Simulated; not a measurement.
# Ta2O5, r2SCAN: a self-consistent calculation at fixed positions

Program: an electronic-structure code (development build), plane waves with its own PAW datasets. The cell is strained, with displaced atoms. It was generated, and needn't be a real material.

## Input

Lengths are in Å, energies in eV and positions fractional. Keys for the starting density, mixing and convergence are left out.

```yaml
crystal:
  lattice:
    - [2.65040542, 2.3775793, -0.01115023]
    - [2.64704136, -2.37383861, 0.00392072]
    - [1.86119159, 0.01914266, -5.64316173]
  atoms:
    - { symbol: Ta, position: [0.21668601, 0.2749025, 0.702044] }
    - { symbol: Ta, position: [0.79661383, 0.74757664, 0.28215661] }
    - { symbol: O, position: [0.3213055, 0.02631402, 0.07066161] }
    - { symbol: O, position: [0.98636166, 0.63719033, 0.94354881] }
    - { symbol: O, position: [0.80913849, 0.43409842, 0.67493622] }
    - { symbol: O, position: [0.60593699, 0.23955394, 0.32107306] }
    - { symbol: O, position: [0.16801942, 0.8044827, 0.50540763] }
kpoints:
  mp_grid: { grid: [5, 5, 3], shift: [0.5, 0.0, 0.0] }
magnetization:
  spin_polarized: false
scf:
  occupations: { method: fermi_dirac }
  lower_state_search: "off"
hamiltonian:
  pseudopotentials: { kind: paw }
  xc: r2scan
basis:
  ecutwfc: 500
```

## Result

- Free energy: -22730.0492 eV per cell, -3247.1499 eV per atom (its zero depends on the PAW datasets)
- Energy extrapolated to zero smearing: -22730.0457 eV per cell
- Valence electrons: 56
- k-points at the start of the run: 38
- Spin: not polarised

Electrons near each atom are the smooth valence density's integral over a sphere (radii in Å: Ta 1.40, O 0.95). The spheres may overlap, only waves up to 11 Å⁻¹ are summed, and the values aren't ionic charges.

| Atom | Electrons |
|---|---|
| Ta 1 | 12.72 |
| Ta 2 | 11.62 |
| O 3 | 5.66 |
| O 4 | 5.73 |
| O 5 | 6.30 |
| O 6 | 5.94 |
| O 7 | 5.90 |

Long-wave Fourier components of the smooth valence density, as its integral over the cell times exp(-iG·r), in electrons:

| h k l | d, Å | Re | Im |
|---|---|---|---|
| 0 0 1 | 5.641 | -5.07 | -0.63 |
| 0 1 0 | 3.455 | -2.12 | 0.72 |
| 1 0 0 | 3.453 | 6.73 | -0.93 |
| 1 0 1 | 3.285 | 10.2 | 5.04 |
| 0 1 1 | 3.270 | 11.0 | -6.31 |
| 0 0 2 | 2.820 | -5.23 | -1.98 |
| 0 1 -1 | 2.703 | -5.51 | 8.75 |
| 1 0 -1 | 2.692 | -7.59 | -8.00 |
| 1 1 1 | 2.624 | -1.45 | -2.81 |
| 1 1 0 | 2.514 | -8.77 | 0.65 |
| 1 0 2 | 2.467 | -4.30 | -9.37 |
| 0 1 2 | 2.454 | -0.91 | 7.33 |
| 1 -1 0 | 2.376 | -1.92 | -14.7 |
| 1 1 2 | 2.263 | -3.18 | 2.04 |

This state isn't known to be the ground state.
